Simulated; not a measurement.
# Sr6Si2N6, a composed functional: a self-consistent calculation at fixed positions

Program: an electronic-structure code (development build), plane waves with its own PAW datasets. The cell is a known structure type with other elements put in, at an estimated volume. It was generated, and needn't be a real material.

## Input

Lengths are in Å, energies in eV and positions fractional. Keys for the starting density, mixing and convergence are left out.

```yaml
crystal:
  lattice:
    - [7.557105, 0.0, 0.0]
    - [-3.778552, 6.544648, 0.0]
    - [0.0, 0.0, 5.390814]
  atoms:
    - { symbol: Sr, position: [0.35678, 0.28378, 0.25] }
    - { symbol: Sr, position: [0.073, 0.35678, 0.75] }
    - { symbol: Sr, position: [0.71622, 0.073, 0.25] }
    - { symbol: Sr, position: [0.64322, 0.71622, 0.75] }
    - { symbol: Sr, position: [0.927, 0.64322, 0.25] }
    - { symbol: Sr, position: [0.28378, 0.927, 0.75] }
    - { symbol: Si, position: [0.3333, 0.6667, 0.25] }
    - { symbol: Si, position: [0.6666, 0.3333, 0.75] }
    - { symbol: "N", position: [0.0922, 0.3988, 0.25] }
    - { symbol: "N", position: [0.6934, 0.0922, 0.75] }
    - { symbol: "N", position: [0.6012, 0.6934, 0.25] }
    - { symbol: "N", position: [0.9078, 0.6012, 0.75] }
    - { symbol: "N", position: [0.3066, 0.9078, 0.25] }
    - { symbol: "N", position: [0.3988, 0.3066, 0.75] }
kpoints:
  mp_grid: { grid: [3, 3, 4], shift: [0.0, 0.0, 0.5] }
magnetization:
  spin_polarized: false
scf:
  occupations: { method: fermi_dirac }
  lower_state_search: "off"
hamiltonian:
  pseudopotentials: { kind: paw }
  xc: { exchange: slater, correlation: lda }
basis:
  ecutwfc: 420
```

## Result

- Free energy: -24137.9985 eV per cell, -1724.1428 eV per atom (its zero depends on the PAW datasets)
- Energy extrapolated to zero smearing: -24137.8925 eV per cell
- Valence electrons: 98
- k-points at the start of the run: 10
- Spin: not polarised

Electrons near each atom are the smooth valence density's integral over a sphere (radii in Å: Sr 1.40, Si 1.40, N 1.02). The spheres may overlap, only waves up to 11 Å⁻¹ are summed, and the values aren't ionic charges.

| Atom | Electrons |
|---|---|
| Sr 1 | 8.15 |
| Sr 2 | 8.15 |
| Sr 3 | 8.15 |
| Sr 4 | 8.15 |
| Sr 5 | 8.15 |
| Sr 6 | 8.15 |
| Si 7 | 3.90 |
| Si 8 | 3.90 |
| N 9 | 4.72 |
| N 10 | 4.72 |
| N 11 | 4.72 |
| N 12 | 4.72 |
| N 13 | 4.72 |
| N 14 | 4.72 |

Long-wave Fourier components of the smooth valence density, as its integral over the cell times exp(-iG·r), in electrons:

| h k l | d, Å | Re | Im |
|---|---|---|---|
| 0 1 0 | 6.545 | -5.08 | 0.00 |
| 1 0 0 | 6.545 | -5.08 | 0.00 |
| 1 -1 0 | 6.545 | -5.08 | 0.00 |
| 0 1 1 | 4.161 | 2.85 | 0.00 |
| 0 1 -1 | 4.161 | -2.85 | 0.00 |
| 1 0 1 | 4.161 | -2.85 | 0.00 |
| 1 0 -1 | 4.161 | 2.85 | 0.00 |
| 1 -1 1 | 4.161 | 2.85 | 0.00 |
| 1 -1 -1 | 4.161 | -2.85 | 0.00 |
| 1 1 0 | 3.779 | -20.9 | 0.00 |
| 1 -2 0 | 3.779 | -20.9 | 0.00 |
| 2 -1 0 | 3.779 | -20.9 | 0.00 |
| 0 2 0 | 3.272 | -7.20 | 0.00 |
| 2 0 0 | 3.272 | -7.20 | 0.00 |

This state isn't known to be the ground state.
